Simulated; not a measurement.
# N2Br2H8, LDA: a self-consistent calculation at fixed positions

Program: an electronic-structure code (development build), plane waves with its own PAW datasets. The cell is strained, with displaced atoms. It was generated, and needn't be a real material.

## Input

Lengths are in Å, energies in eV and positions fractional. Keys for the starting density, mixing and convergence are left out.

```yaml
crystal:
  lattice:
    - [5.818313, -0.076411, 0.026629]
    - [-0.076411, 5.512742, 0.016594]
    - [0.018905, 0.01178, 4.159099]
  atoms:
    - { symbol: "N", position: [0.00193, 0.972392, 0.979182] }
    - { symbol: "N", position: [0.503628, 0.497163, 0.021503] }
    - { symbol: Br, position: [0.015322, 0.503679, 0.483898] }
    - { symbol: Br, position: [0.503113, 0.99014, 0.528384] }
    - { symbol: H, position: [7.7e-05, 0.134775, 0.107691] }
    - { symbol: H, position: [0.353247, 0.496895, 0.166023] }
    - { symbol: H, position: [0.999187, 0.847191, 0.186668] }
    - { symbol: H, position: [0.65991, 0.496751, 0.141869] }
    - { symbol: H, position: [0.493247, 0.346743, 0.833991] }
    - { symbol: H, position: [0.844483, 0.010633, 0.855108] }
    - { symbol: H, position: [0.489079, 0.647408, 0.844141] }
    - { symbol: H, position: [0.152231, 0.986336, 0.861178] }
kpoints:
  mp_grid: { grid: [3, 3, 4], shift: [0.5, 0.0, 0.5] }
magnetization:
  spin_polarized: false
scf:
  occupations: { method: fermi_dirac }
  lower_state_search: "off"
hamiltonian:
  pseudopotentials: { kind: paw }
  xc: lda
basis:
  ecutwfc: 420
```

## Result

- Free energy: -6266.3917 eV per cell, -522.1993 eV per atom (its zero depends on the PAW datasets)
- Energy extrapolated to zero smearing: -6266.3917 eV per cell
- Valence electrons: 32
- k-points at the start of the run: 18
- Spin: not polarised

Electrons near each atom are the smooth valence density's integral over a sphere (radii in Å: N 1.02, Br 1.40, H 0.66). The spheres may overlap, only waves up to 11 Å⁻¹ are summed, and the values aren't ionic charges.

| Atom | Electrons |
|---|---|
| N 1 | 5.54 |
| N 2 | 5.44 |
| Br 3 | 6.06 |
| Br 4 | 6.06 |
| H 5 | 0.89 |
| H 6 | 0.86 |
| H 7 | 0.78 |
| H 8 | 0.88 |
| H 9 | 0.73 |
| H 10 | 0.81 |
| H 11 | 0.78 |
| H 12 | 0.96 |

Long-wave Fourier components of the smooth valence density, as its integral over the cell times exp(-iG·r), in electrons:

| h k l | d, Å | Re | Im |
|---|---|---|---|
| 1 0 0 | 5.816 | -0.02 | -0.43 |
| 0 1 0 | 5.511 | -0.04 | 1.19 |
| 0 0 1 | 4.159 | 2.32 | 0.37 |
| 1 -1 0 | 4.056 | 2.27 | -0.29 |
| 1 1 0 | 3.948 | 2.55 | 1.06 |
| 1 0 1 | 3.398 | 0.05 | -0.50 |
| 1 0 -1 | 3.368 | 0.10 | 1.14 |
| 0 1 1 | 3.329 | 0.14 | 2.80 |
| 0 1 -1 | 3.310 | 0.12 | -2.48 |
| 2 0 0 | 2.908 | 13.5 | -0.74 |
| 1 -1 1 | 2.906 | 13.2 | -1.37 |
| 1 -1 -1 | 2.901 | 13.4 | -0.78 |
| 1 1 1 | 2.878 | 13.3 | -0.07 |
| 1 1 -1 | 2.848 | 13.0 | 0.28 |

This state isn't known to be the ground state.
